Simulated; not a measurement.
# O6W2, PBEsol with spin-orbit coupling: a self-consistent calculation at fixed positions

Program: an electronic-structure code (development build), plane waves with its own PAW datasets. The cell is strained, with displaced atoms. It was generated, and needn't be a real material.

## Input

Lengths are in Å, energies in eV and positions fractional. Keys for the starting density, mixing and convergence are left out.

```yaml
crystal:
  lattice:
    - [5.68122359, 0.02631798, 0.01926899]
    - [0.02631798, 5.55868597, 0.08218747]
    - [0.01298352, 0.05537821, 3.58941178]
  atoms:
    - { symbol: O, position: [0.24524221, 0.24862516, 0.47315249] }
    - { symbol: O, position: [0.75243006, 0.74691499, 0.52861241] }
    - { symbol: W, position: [0.23905553, 0.24687864, 0.93179045] }
    - { symbol: W, position: [0.74943919, 0.76165432, 0.060989] }
    - { symbol: O, position: [0.99866839, 0.0042794, 0.968932] }
    - { symbol: O, position: [0.49684133, 0.9949021, 0.0009363] }
    - { symbol: O, position: [0.49973905, 0.50552801, 0.00890447] }
    - { symbol: O, position: [0.99048528, 0.49626586, 0.00975597] }
kpoints:
  mp_grid: { grid: [3, 3, 5], shift: [0.0, 0.5, 0.5] }
magnetization:
  noncollinear: true
  spin_orbit: true
scf:
  occupations: { method: fermi_dirac }
hamiltonian:
  pseudopotentials: { kind: paw_fr }
  xc: pbesol
basis:
  ecutwfc: 420
```

## Result

- Free energy: -23926.1164 eV per cell, -2990.7646 eV per atom (its zero depends on the PAW datasets)
- Energy extrapolated to zero smearing: -23926.1135 eV per cell
- Valence electrons: 64
- k-points at the start of the run: 23
- Spin: spinor wavefunctions, with every site's spin moment under 0.01 μB

Electrons near each atom are the smooth valence density's integral over a sphere (radii in Å: O 0.95, W 1.40). The spheres may overlap, only waves up to 11 Å⁻¹ are summed, and the values aren't ionic charges.

| Atom | Electrons |
|---|---|
| O 1 | 6.03 |
| O 2 | 6.00 |
| W 3 | 13.67 |
| W 4 | 13.66 |
| O 5 | 5.71 |
| O 6 | 5.69 |
| O 7 | 5.60 |
| O 8 | 5.66 |

Long-wave Fourier components of the smooth valence density, as its integral over the cell times exp(-iG·r), in electrons:

| h k l | d, Å | Re | Im |
|---|---|---|---|
| 1 0 0 | 5.681 | 0.93 | 0.30 |
| 0 1 0 | 5.557 | 0.89 | 0.08 |
| 1 1 0 | 3.991 | -28.2 | -1.37 |
| 1 -1 0 | 3.954 | 28.1 | 1.33 |
| 0 0 1 | 3.588 | 25.3 | 0.76 |
| 0 1 1 | 3.057 | 4.82 | 1.41 |
| 1 0 1 | 3.043 | 4.32 | 1.44 |
| 1 0 -1 | 3.024 | -4.01 | -0.74 |
| 0 1 -1 | 2.974 | -3.51 | -1.02 |
| 2 0 0 | 2.841 | -4.70 | -0.37 |
| 0 2 0 | 2.778 | -4.54 | 0.41 |
| 1 1 1 | 2.704 | -2.98 | -0.17 |
| 1 -1 -1 | 2.680 | 3.08 | -0.17 |
| 1 -1 1 | 2.635 | 3.09 | 2.11 |

This state isn't known to be the ground state.
